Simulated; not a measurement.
# Pt4Ni4, PBE: a self-consistent calculation at fixed positions

Program: an electronic-structure code (development build), plane waves with its own PAW datasets. The cell is a known structure type with other elements put in, at an estimated volume. It was generated, and needn't be a real material.

## Input

Lengths are in Å, energies in eV and positions fractional. Keys for the starting density, mixing and convergence are left out.

```yaml
crystal:
  lattice:
    - [4.541517, 0.0, 0.0]
    - [0.0, 4.541517, 0.0]
    - [0.0, 0.0, 4.541517]
  atoms:
    - { symbol: Pt, position: [0.842, 0.842, 0.842] }
    - { symbol: Pt, position: [0.658, 0.158, 0.342] }
    - { symbol: Pt, position: [0.342, 0.658, 0.158] }
    - { symbol: Pt, position: [0.158, 0.342, 0.658] }
    - { symbol: Ni, position: [0.135, 0.135, 0.135] }
    - { symbol: Ni, position: [0.365, 0.865, 0.635] }
    - { symbol: Ni, position: [0.635, 0.365, 0.865] }
    - { symbol: Ni, position: [0.865, 0.635, 0.365] }
kpoints:
  mp_grid: { grid: [4, 4, 4], shift: [0.5, 0.5, 0.5] }
magnetization:
  spin_polarized: false
scf:
  occupations: { method: gaussian, width: 0.0236 }
  lower_state_search: "off"
hamiltonian:
  pseudopotentials: { kind: paw }
  xc: pbe
basis:
  ecutwfc: 420
```

## Result

- Free energy: -73447.5224 eV per cell, -9180.9403 eV per atom (its zero depends on the PAW datasets)
- Energy extrapolated to zero smearing: -73447.5223 eV per cell
- Valence electrons: 144
- k-points at the start of the run: 4
- Spin: not polarised

Electrons near each atom are the smooth valence density's integral over a sphere (radii in Å: Pt 1.40, Ni 1.38). The spheres may overlap, only waves up to 11 Å⁻¹ are summed, and the values aren't ionic charges.

| Atom | Electrons |
|---|---|
| Pt 1 | 17.48 |
| Pt 2 | 17.48 |
| Pt 3 | 17.48 |
| Pt 4 | 17.48 |
| Ni 5 | 18.51 |
| Ni 6 | 18.51 |
| Ni 7 | 18.51 |
| Ni 8 | 18.51 |

Long-wave Fourier components of the smooth valence density, as the integral over the cell of the density times exp(-iG·r), in electrons:

| h k l | d, Å | Re | Im |
|---|---|---|---|
| 0 1 1 | 3.211 | 0.00 | -6.83 |
| 0 1 -1 | 3.211 | 0.00 | -6.83 |
| 1 0 1 | 3.211 | 0.00 | -6.83 |
| 1 0 -1 | 3.211 | 0.00 | 6.83 |
| 1 1 0 | 3.211 | 0.00 | -6.83 |
| 1 -1 0 | 3.211 | 0.00 | -6.83 |
| 1 1 1 | 2.622 | 20.8 | -0.77 |
| 1 1 -1 | 2.622 | 20.8 | 0.77 |
| 1 -1 1 | 2.622 | 20.8 | 0.77 |
| 1 -1 -1 | 2.622 | 20.8 | -0.77 |
| 0 0 2 | 2.271 | -18.3 | 0.00 |
| 0 2 0 | 2.271 | -18.3 | 0.00 |
| 2 0 0 | 2.271 | -18.3 | 0.00 |
| 0 1 2 | 2.031 | 0.00 | -14.8 |

This state isn't known to be the ground state. Spin polarisation was switched off, and a magnetic state may lie much lower.
